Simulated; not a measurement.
# GeMoCo, r2SCAN: a self-consistent calculation at fixed positions

Program: an electronic-structure code (development build), plane waves with its own PAW datasets. The cell is a known structure type with other elements put in, at an estimated volume. It was generated, and needn't be a real material.

## Input

Lengths are in Å, energies in eV and positions fractional. Keys for the starting density, mixing and convergence are left out.

```yaml
crystal:
  lattice:
    - [0.0, 2.845474, 2.845474]
    - [2.845474, 0.0, 2.845474]
    - [2.845474, 2.845474, 0.0]
  atoms:
    - { symbol: Ge, position: [0.5, 0.5, 0.5] }
    - { symbol: Mo, position: [0.25, 0.25, 0.25] }
    - { symbol: Co, position: [0.0, 0.0, 0.0] }
kpoints:
  mp_grid: { grid: [6, 6, 6], shift: [0.0, 0.0, 0.0] }
magnetization:
  spin_polarized: false
scf:
  occupations: { method: fermi_dirac, width: 0.14 }
  lower_state_search: "off"
hamiltonian:
  pseudopotentials: { kind: paw }
  xc: r2scan
basis:
  ecutwfc: 500
```

## Result

- Free energy: -14400.3669 eV per cell, -4800.1223 eV per atom (its zero depends on the PAW datasets)
- Energy extrapolated to zero smearing: -14400.2734 eV per cell
- Valence electrons: 45
- k-points at the start of the run: 16
- Spin: not polarised

Electrons near each atom are the smooth valence density's integral over a sphere (radii in Å: Ge 1.40, Mo 1.40, Co 1.39). The spheres may overlap, only waves up to 11 Å⁻¹ are summed, and the values aren't ionic charges.

| Atom | Electrons |
|---|---|
| Ge 1 | 13.35 |
| Mo 2 | 13.09 |
| Co 3 | 16.80 |

Long-wave Fourier components of the smooth valence density, as the integral over the cell of the density times exp(-iG·r), in electrons:

| h k l | d, Å | Re | Im |
|---|---|---|---|
| 0 0 1 | 3.286 | 3.00 | -8.40 |
| 0 1 0 | 3.286 | 3.00 | -8.40 |
| 1 0 0 | 3.286 | 3.00 | -8.40 |
| 1 1 1 | 3.286 | 3.00 | 8.40 |
| 0 1 1 | 2.845 | 14.3 | 0.00 |
| 1 0 1 | 2.845 | 14.3 | 0.00 |
| 1 1 0 | 2.845 | 14.3 | 0.00 |
| 0 1 -1 | 2.012 | 21.3 | 0.00 |
| 1 0 -1 | 2.012 | 21.3 | 0.00 |
| 1 1 2 | 2.012 | 21.3 | 0.00 |
| 1 -1 0 | 2.012 | 21.3 | 0.00 |
| 1 2 1 | 2.012 | 21.3 | 0.00 |
| 2 1 1 | 2.012 | 21.3 | 0.00 |
| 0 1 2 | 1.716 | 1.89 | 3.08 |

This state isn't known to be the ground state. Spin polarisation was switched off, and a magnetic state may lie much lower.
